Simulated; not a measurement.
# HoGe6Re6, PBE: a self-consistent calculation at fixed positions

Program: an electronic-structure code (development build), plane waves with its own PAW datasets. The cell is a known structure type with other elements put in, then strained and with its atoms displaced. It was generated, and needn't be a real material.

## Input

Lengths are in Å, energies in eV and positions fractional. Keys for the starting density, mixing and convergence are left out.

```yaml
crystal:
  lattice:
    - [2.523051, 4.490918, -0.144023]
    - [-2.55218, 4.507736, -0.050824]
    - [-0.149545, -0.180508, 8.47204]
  atoms:
    - { symbol: Ho, position: [0.005962, 0.991698, 0.990429] }
    - { symbol: Ge, position: [0.32792, 0.318456, 0.497831] }
    - { symbol: Ge, position: [0.663493, 0.663856, 0.498052] }
    - { symbol: Ge, position: [0.343363, 0.32614, 0.989396] }
    - { symbol: Ge, position: [0.664603, 0.675002, 0.007546] }
    - { symbol: Ge, position: [0.996462, 0.994747, 0.340644] }
    - { symbol: Ge, position: [0.991066, 0.010156, 0.652668] }
    - { symbol: Re, position: [0.505934, 0.510079, 0.250414] }
    - { symbol: Re, position: [0.494062, 0.994014, 0.261586] }
    - { symbol: Re, position: [0.002253, 0.502792, 0.263264] }
    - { symbol: Re, position: [0.998884, 0.489782, 0.743617] }
    - { symbol: Re, position: [0.496566, 0.006763, 0.739677] }
    - { symbol: Re, position: [0.502354, 0.485632, 0.741332] }
kpoints:
  mp_grid: { grid: [4, 4, 2], shift: [0.0, 0.5, 0.5] }
magnetization:
  spin_polarized: false
scf:
  occupations: { method: fermi_dirac }
  lower_state_search: "off"
hamiltonian:
  pseudopotentials: { kind: paw }
  xc: pbe
basis:
  ecutwfc: 420
```

## Result

- Free energy: -102291.7518 eV per cell, -7868.5963 eV per atom (its zero depends on the PAW datasets)
- Energy extrapolated to zero smearing: -102291.3583 eV per cell
- Valence electrons: 195
- k-points at the start of the run: 16
- Spin: not polarised

Electrons near each atom are the smooth valence density's integral over a sphere (radii in Å: Ho 1.40, Ge 1.40, Re 1.40). The spheres may overlap, only waves up to 11 Å⁻¹ are summed, and the values aren't ionic charges.

| Atom | Electrons |
|---|---|
| Ho 1 | 19.15 |
| Ge 2 | 13.67 |
| Ge 3 | 13.63 |
| Ge 4 | 13.45 |
| Ge 5 | 13.43 |
| Ge 6 | 13.34 |
| Ge 7 | 13.35 |
| Re 8 | 14.22 |
| Re 9 | 14.31 |
| Re 10 | 14.29 |
| Re 11 | 14.27 |
| Re 12 | 14.30 |
| Re 13 | 14.22 |

Long-wave Fourier components of the smooth valence density, as its integral over the cell times exp(-iG·r), in electrons:

| h k l | d, Å | Re | Im |
|---|---|---|---|
| 0 0 1 | 8.462 | 0.46 | 0.81 |
| 1 1 0 | 4.496 | -6.83 | -1.22 |
| 0 1 0 | 4.433 | -3.88 | -0.91 |
| 1 0 0 | 4.404 | -6.23 | 0.11 |
| 0 0 2 | 4.231 | -12.1 | 2.64 |
| 1 1 -1 | 4.043 | 8.82 | 0.47 |
| 1 0 -1 | 3.993 | 2.89 | -1.18 |
| 0 1 1 | 3.943 | 9.52 | 2.48 |
| 0 1 -1 | 3.910 | -1.02 | 0.95 |
| 1 1 1 | 3.901 | 4.03 | 2.01 |
| 1 0 1 | 3.825 | 4.05 | 0.27 |
| 1 1 -2 | 3.150 | 5.36 | 1.28 |
| 1 0 -2 | 3.134 | 1.02 | -3.06 |
| 0 1 2 | 3.077 | 5.98 | 2.28 |

This state isn't known to be the ground state.
